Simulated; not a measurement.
# SnSb5Cl12, PBE: a self-consistent calculation at fixed positions

Program: an electronic-structure code (development build), plane waves with its own PAW datasets. The cell is a crystal's, with a point defect. It was generated, and needn't be a real material.

## Input

Lengths are in Å, energies in eV and positions fractional. Keys for the starting density, mixing and convergence are left out.

```yaml
crystal:
  lattice:
    - [-9.932363, 5.030316, 4.880085]
    - [4.984873, -0.166958, 5.084425]
    - [4.898283, 4.974886, -0.080368]
  atoms:
    - { symbol: Sn, position: [0.988829, 0.02201, 0.990966] }
    - { symbol: Sb, position: [0.50451, 0.487831, 0.479478] }
    - { symbol: Sb, position: [0.125747, 0.358998, 0.407388] }
    - { symbol: Sb, position: [0.615977, 0.887838, 0.869715] }
    - { symbol: Sb, position: [0.376048, 0.121337, 0.128617] }
    - { symbol: Sb, position: [0.875565, 0.608993, 0.619268] }
    - { symbol: Cl, position: [0.374967, 0.630776, 0.600421] }
    - { symbol: Cl, position: [0.891873, 0.108844, 0.105131] }
    - { symbol: Cl, position: [0.124869, 0.880944, 0.360062] }
    - { symbol: Cl, position: [0.633346, 0.413271, 0.84512] }
    - { symbol: Cl, position: [0.113378, 0.886815, 0.889943] }
    - { symbol: Cl, position: [0.621908, 0.381994, 0.384399] }
    - { symbol: Cl, position: [0.375133, 0.613478, 0.147923] }
    - { symbol: Cl, position: [0.875126, 0.103314, 0.621214] }
    - { symbol: Cl, position: [0.11122, 0.363108, 0.87522] }
    - { symbol: Cl, position: [0.619054, 0.864543, 0.371276] }
    - { symbol: Cl, position: [0.382846, 0.133462, 0.629675] }
    - { symbol: Cl, position: [0.866847, 0.600678, 0.139314] }
kpoints:
  mp_grid: { grid: [2, 3, 3], shift: [0.5, 0.0, 0.5] }
magnetization:
  spin_polarized: false
scf:
  occupations: { method: gaussian, width: 0.2156 }
  lower_state_search: "off"
hamiltonian:
  pseudopotentials: { kind: paw }
  xc: pbe
basis:
  ecutwfc: 420
```

## Result

- Free energy: -51399.8814 eV per cell, -2855.5490 eV per atom (its zero depends on the PAW datasets)
- Energy extrapolated to zero smearing: -51399.6825 eV per cell
- Valence electrons: 173
- k-points at the start of the run: 9
- Spin: not polarised

Electrons near each atom are the smooth valence density's integral over a sphere (radii in Å: Sn 1.40, Sb 1.40, Cl 1.28). The spheres may overlap, only waves up to 11 Å⁻¹ are summed, and the values aren't ionic charges.

| Atom | Electrons |
|---|---|
| Sn 1 | 12.81 |
| Sb 2 | 13.39 |
| Sb 3 | 12.65 |
| Sb 4 | 12.67 |
| Sb 5 | 12.66 |
| Sb 6 | 12.67 |
| Cl 7 | 6.13 |
| Cl 8 | 6.58 |
| Cl 9 | 6.14 |
| Cl 10 | 6.17 |
| Cl 11 | 6.18 |
| Cl 12 | 6.34 |
| Cl 13 | 6.23 |
| Cl 14 | 6.17 |
| Cl 15 | 6.22 |
| Cl 16 | 6.16 |
| Cl 17 | 6.18 |
| Cl 18 | 6.10 |

Long-wave Fourier components of the smooth valence density, as its integral over the cell times exp(-iG·r), in electrons:

| h k l | d, Å | Re | Im |
|---|---|---|---|
| 1 0 0 | 11.442 | -0.93 | 1.41 |
| 0 1 0 | 6.184 | -0.62 | -4.02 |
| 0 0 1 | 6.085 | -4.61 | -0.10 |
| 1 -1 -1 | 5.952 | 1.01 | 4.88 |
| 1 -1 0 | 5.939 | 26.1 | 0.95 |
| 1 0 -1 | 5.803 | 27.0 | -2.23 |
| 2 0 0 | 5.721 | 28.5 | 1.01 |
| 0 1 1 | 5.683 | 31.2 | 1.57 |
| 1 1 0 | 5.050 | -2.81 | -5.42 |
| 1 0 1 | 5.026 | -2.70 | 4.10 |
| 2 -1 -1 | 4.953 | -2.32 | -1.78 |
| 2 -1 0 | 4.671 | 2.36 | 2.88 |
| 2 0 -1 | 4.580 | -2.25 | 2.13 |
| 1 1 1 | 4.518 | 0.26 | -4.28 |

This state isn't known to be the ground state.
